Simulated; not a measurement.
# Cu2CeC2O6, PBE: a self-consistent calculation at fixed positions

Program: an electronic-structure code (development build), plane waves with its own PAW datasets. The cell is a known structure type with other elements put in, then strained and with its atoms displaced. It was generated, and needn't be a real material.

## Input

Lengths are in Å, energies in eV and positions fractional. Keys for the starting density, mixing and convergence are left out.

```yaml
crystal:
  lattice:
    - [4.927775, -0.007854, -0.01515]
    - [-2.483178, 1.408611, 5.579886]
    - [-2.457086, -4.239896, 0.015221]
  atoms:
    - { symbol: Cu, position: [0.398334, 0.621, 0.203107], spin: 1.0 }
    - { symbol: Cu, position: [0.569236, 0.363081, 0.785528], spin: 1.0 }
    - { symbol: Ce, position: [0.00472, 7.1e-05, 0.995382], spin: 1.0 }
    - { symbol: C, position: [0.179589, 0.767044, 0.58968] }
    - { symbol: C, position: [0.820062, 0.228456, 0.410668] }
    - { symbol: O, position: [0.448301, 0.762385, 0.723202] }
    - { symbol: O, position: [0.048504, 0.763833, 0.324285] }
    - { symbol: O, position: [0.033114, 0.758181, 0.724624] }
    - { symbol: O, position: [0.545447, 0.237445, 0.272433] }
    - { symbol: O, position: [0.961789, 0.23933, 0.279668] }
    - { symbol: O, position: [0.96447, 0.24131, 0.685482] }
kpoints:
  mp_grid: { grid: [5, 3, 5], shift: [0.5, 0.5, 0.5] }
magnetization:
  spin_polarized: true
scf:
  occupations: { method: fermi_dirac, width: 0.0566 }
hamiltonian:
  pseudopotentials: { kind: paw }
  xc: pbe
basis:
  ecutwfc: 420
```

## Result

- Free energy: -23723.5730 eV per cell, -2156.6885 eV per atom (its zero depends on the PAW datasets)
- Energy extrapolated to zero smearing: -23723.5498 eV per cell
- Valence electrons: 94
- k-points at the start of the run: 38
- Spin: collinear
- Total spin moment of the cell: about 0.8 μB

Electrons near each atom are the smooth valence density's integral over a sphere (radii in Å: Cu 1.40, Ce 1.40, C 1.06, O 0.95). The spheres may overlap, only waves up to 11 Å⁻¹ are summed, and the values aren't ionic charges. The spin moments are the program's own, from other spheres that don't overlap.

| Atom | Electrons | Spin moment, μB |
|---|---|---|
| Cu 1 | 18.08 | 0.02 |
| Cu 2 | 18.09 | 0.02 |
| Ce 3 | 9.94 | 0.56 |
| C 4 | 7.83 | 0.00 |
| C 5 | 7.69 | 0.00 |
| O 6 | 6.25 | 0.00 |
| O 7 | 6.32 | 0.00 |
| O 8 | 6.22 | 0.00 |
| O 9 | 6.19 | 0.00 |
| O 10 | 6.27 | 0.00 |
| O 11 | 6.28 | 0.00 |

Long-wave Fourier components of the smooth valence density, as its integral over the cell times exp(-iG·r), in electrons:

| h k l | d, Å | Re | Im |
|---|---|---|---|
| 0 1 0 | 5.575 | -12.2 | -1.19 |
| 1 -1 0 | 4.138 | 2.21 | 0.18 |
| 1 0 -1 | 4.117 | 4.14 | 0.08 |
| 0 0 1 | 4.117 | 3.14 | 0.64 |
| 1 -1 -1 | 3.804 | -9.62 | -0.94 |
| 1 0 0 | 3.796 | -8.82 | -3.40 |
| 0 1 -1 | 3.779 | -9.27 | -0.62 |
| 1 -2 0 | 2.992 | 8.44 | 0.18 |
| 0 1 1 | 2.984 | 7.31 | 0.96 |
| 1 1 -1 | 2.972 | 6.93 | 1.87 |
| 0 2 0 | 2.787 | -26.5 | -0.12 |
| 1 -2 -1 | 2.639 | 40.4 | -1.12 |
| 1 1 0 | 2.628 | 39.9 | 3.85 |
| 0 2 -1 | 2.622 | 40.3 | 1.69 |

This state isn't known to be the ground state. An open f shell has many self-consistent states, and a run often ends in a higher one.
